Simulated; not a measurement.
# CeVGeH, PBE: a self-consistent calculation at fixed positions

Program: an electronic-structure code (development build), plane waves with its own PAW datasets. The cell is a known structure type with other elements put in, at an estimated volume. It was generated, and needn't be a real material.

## Input

Lengths are in Å, energies in eV and positions fractional. Keys for the starting density, mixing and convergence are left out.

```yaml
crystal:
  lattice:
    - [2.08564368, 3.6124384, 0.0]
    - [-2.08564368, 3.6124384, 0.0]
    - [0.0, 0.0, 5.00770573]
  atoms:
    - { symbol: Ce, position: [0.0, 0.0, 0.0] }
    - { symbol: V, position: [0.66667, 0.66666, 0.5395] }
    - { symbol: Ge, position: [0.33333, 0.33334, 0.4551] }
    - { symbol: H, position: [0.66667, 0.66666, 0.8703] }
kpoints:
  mp_grid: { grid: [5, 5, 4], shift: [0.0, 0.0, 0.5] }
magnetization:
  spin_polarized: true
scf:
  occupations: { method: fermi_dirac, width: 0.0164 }
hamiltonian:
  pseudopotentials: { kind: paw }
  xc: pbe
basis:
  ecutwfc: 420
```

## Result

- Free energy: -13799.6272 eV per cell, -3449.9068 eV per atom (its zero depends on the PAW datasets)
- Energy extrapolated to zero smearing: -13799.6249 eV per cell
- Valence electrons: 40
- k-points at the start of the run: 14
- Spin: collinear
- Total spin moment of the cell: about 3.9 μB

Electrons near each atom are the smooth valence density's integral over a sphere (radii in Å: Ce 1.40, V 1.40, Ge 1.40, H 0.66). The spheres may overlap, only waves up to 11 Å⁻¹ are summed, and the values aren't ionic charges. The spin moments are the program's own, from other spheres that don't overlap.

| Atom | Electrons | Spin moment, μB |
|---|---|---|
| Ce 1 | 9.24 | 1.04 |
| V 2 | 12.32 | 1.30 |
| Ge 3 | 13.22 | -0.06 |
| H 4 | 0.72 | 0.00 |

Long-wave Fourier components of the smooth valence density, as its integral over the cell times exp(-iG·r), in electrons:

| h k l | d, Å | Re | Im |
|---|---|---|---|
| 0 0 1 | 5.008 | -13.4 | -0.05 |
| 0 1 0 | 3.612 | -4.46 | -0.44 |
| 1 0 0 | 3.612 | -4.46 | -0.44 |
| 1 1 0 | 3.612 | -4.46 | 0.44 |
| 0 1 1 | 2.930 | 8.20 | 1.58 |
| 0 1 -1 | 2.930 | 17.2 | 1.46 |
| 1 0 1 | 2.930 | 8.20 | 1.58 |
| 1 0 -1 | 2.930 | 17.2 | 1.46 |
| 1 1 1 | 2.930 | 17.2 | -1.46 |
| 1 1 -1 | 2.930 | 8.20 | -1.58 |
| 0 0 2 | 2.504 | 16.7 | 1.84 |
| 1 2 0 | 2.086 | 15.9 | 0.00 |
| 2 1 0 | 2.086 | 15.9 | 0.00 |
| 1 -1 0 | 2.086 | 15.9 | 0.00 |

This state isn't known to be the ground state. An open f shell has many self-consistent states, and a run often ends in a higher one.
